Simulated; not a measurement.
# CdAgCl3, PBE with spin-orbit coupling: a self-consistent calculation at fixed positions

Program: an electronic-structure code (development build), plane waves with its own PAW datasets. The cell is a known structure type with other elements put in, at an estimated volume. It was generated, and needn't be a real material.

## Input

Lengths are in Å, energies in eV and positions fractional. Keys for the starting density, mixing and convergence are left out.

```yaml
crystal:
  lattice:
    - [4.836828, 0.0, 0.0]
    - [0.0, 4.836828, 0.0]
    - [0.0, 0.0, 4.836828]
  atoms:
    - { symbol: Cd, position: [0.5, 0.5, 0.5] }
    - { symbol: Ag, position: [0.0, 0.0, 0.0] }
    - { symbol: Cl, position: [0.5, 0.5, 0.0] }
    - { symbol: Cl, position: [0.0, 0.5, 0.5] }
    - { symbol: Cl, position: [0.5, 0.0, 0.5] }
kpoints:
  mp_grid: { grid: [4, 4, 4], shift: [0.0, 0.0, 0.0] }
magnetization:
  noncollinear: true
  spin_orbit: true
scf:
  occupations: { method: fermi_dirac, width: 0.015 }
hamiltonian:
  pseudopotentials: { kind: paw_fr }
  xc: pbe
basis:
  ecutwfc: 420
```

## Result

- Free energy: -19090.5283 eV per cell, -3818.1057 eV per atom (its zero depends on the PAW datasets)
- Energy extrapolated to zero smearing: -19090.5283 eV per cell
- Valence electrons: 60
- k-points at the start of the run: 10
- Spin: spinor wavefunctions, with every site's spin moment under 0.01 μB

Electrons near each atom are the smooth valence density's integral over a sphere (radii in Å: Cd 1.40, Ag 1.40, Cl 1.28). The spheres may overlap, only waves up to 11 Å⁻¹ are summed, and the values aren't ionic charges.

| Atom | Electrons |
|---|---|
| Cd 1 | 19.03 |
| Ag 2 | 17.62 |
| Cl 3 | 6.32 |
| Cl 4 | 6.32 |
| Cl 5 | 6.32 |

Long-wave Fourier components of the smooth valence density, as its integral over the cell times exp(-iG·r), in electrons:

| h k l | d, Å | Re | Im |
|---|---|---|---|
| 0 0 1 | 4.837 | -6.26 | 0.00 |
| 0 1 0 | 4.837 | -6.26 | 0.00 |
| 1 0 0 | 4.837 | -6.26 | 0.00 |
| 0 1 1 | 3.420 | 24.0 | 0.00 |
| 0 1 -1 | 3.420 | 24.0 | 0.00 |
| 1 0 1 | 3.420 | 24.0 | 0.00 |
| 1 0 -1 | 3.420 | 24.0 | 0.00 |
| 1 1 0 | 3.420 | 24.0 | 0.00 |
| 1 -1 0 | 3.420 | 24.0 | 0.00 |
| 1 1 1 | 2.792 | 8.70 | 0.00 |
| 1 1 -1 | 2.792 | 8.70 | 0.00 |
| 1 -1 1 | 2.792 | 8.70 | 0.00 |
| 1 -1 -1 | 2.792 | 8.70 | 0.00 |
| 0 0 2 | 2.418 | 29.2 | 0.00 |

This state isn't known to be the ground state.
